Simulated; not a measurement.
# Pd4Te8, revPBE with spin-orbit coupling: a self-consistent calculation at fixed positions

Program: an electronic-structure code (development build), plane waves with its own PAW datasets. The cell is a known structure type with other elements put in, at an estimated volume. It was generated, and needn't be a real material.

## Input

Lengths are in Å, energies in eV and positions fractional. Keys for the starting density, mixing and convergence are left out.

```yaml
crystal:
  lattice:
    - [6.307783, 0.0, 0.0]
    - [0.0, 6.307783, 0.0]
    - [0.0, 0.0, 6.307783]
  atoms:
    - { symbol: Pd, position: [0.0, 0.0, 0.0] }
    - { symbol: Pd, position: [0.5, 0.0, 0.5] }
    - { symbol: Pd, position: [0.5, 0.5, 0.0] }
    - { symbol: Pd, position: [0.0, 0.5, 0.5] }
    - { symbol: Te, position: [0.384, 0.384, 0.384] }
    - { symbol: Te, position: [0.116, 0.616, 0.884] }
    - { symbol: Te, position: [0.884, 0.116, 0.616] }
    - { symbol: Te, position: [0.616, 0.884, 0.116] }
    - { symbol: Te, position: [0.616, 0.616, 0.616] }
    - { symbol: Te, position: [0.884, 0.384, 0.116] }
    - { symbol: Te, position: [0.116, 0.884, 0.384] }
    - { symbol: Te, position: [0.384, 0.116, 0.884] }
kpoints:
  mp_grid: { grid: [3, 3, 3], shift: [0.0, 0.0, 0.0] }
magnetization:
  noncollinear: true
  spin_orbit: true
scf:
  occupations: { method: fermi_dirac }
hamiltonian:
  pseudopotentials: { kind: paw_fr }
  xc: revpbe
basis:
  ecutwfc: 420
```

## Result

- Free energy: -83831.8726 eV per cell, -6985.9894 eV per atom (its zero depends on the PAW datasets)
- Energy extrapolated to zero smearing: -83831.7588 eV per cell
- Valence electrons: 200
- k-points at the start of the run: 4
- Spin: spinor wavefunctions, with every site's spin moment under 0.01 μB

Electrons near each atom are the smooth valence density's integral over a sphere (radii in Å: Pd 1.40, Te 1.40). The spheres may overlap, only waves up to 11 Å⁻¹ are summed, and the values aren't ionic charges.

| Atom | Electrons |
|---|---|
| Pd 1 | 17.63 |
| Pd 2 | 17.63 |
| Pd 3 | 17.63 |
| Pd 4 | 17.63 |
| Te 5 | 14.33 |
| Te 6 | 14.33 |
| Te 7 | 14.33 |
| Te 8 | 14.33 |
| Te 9 | 14.33 |
| Te 10 | 14.33 |
| Te 11 | 14.33 |
| Te 12 | 14.33 |

Long-wave Fourier components of the smooth valence density, as the integral over the cell of the density times exp(-iG·r), in electrons:

| h k l | d, Å | Re | Im |
|---|---|---|---|
| 1 1 1 | 3.642 | 17.2 | 0.00 |
| 1 1 -1 | 3.642 | 17.2 | 0.00 |
| 1 -1 1 | 3.642 | 17.2 | 0.00 |
| 1 -1 -1 | 3.642 | 17.2 | 0.00 |
| 0 0 2 | 3.154 | 57.3 | 0.00 |
| 0 2 0 | 3.154 | 57.3 | 0.00 |
| 2 0 0 | 3.154 | 57.3 | 0.00 |
| 0 2 1 | 2.821 | 46.9 | 0.00 |
| 0 2 -1 | 2.821 | -46.9 | 0.00 |
| 1 0 2 | 2.821 | 46.9 | 0.00 |
| 1 0 -2 | 2.821 | -46.9 | 0.00 |
| 2 1 0 | 2.821 | 46.9 | 0.00 |
| 2 -1 0 | 2.821 | -46.9 | 0.00 |
| 1 2 1 | 2.575 | -32.0 | 0.00 |

This state isn't known to be the ground state.
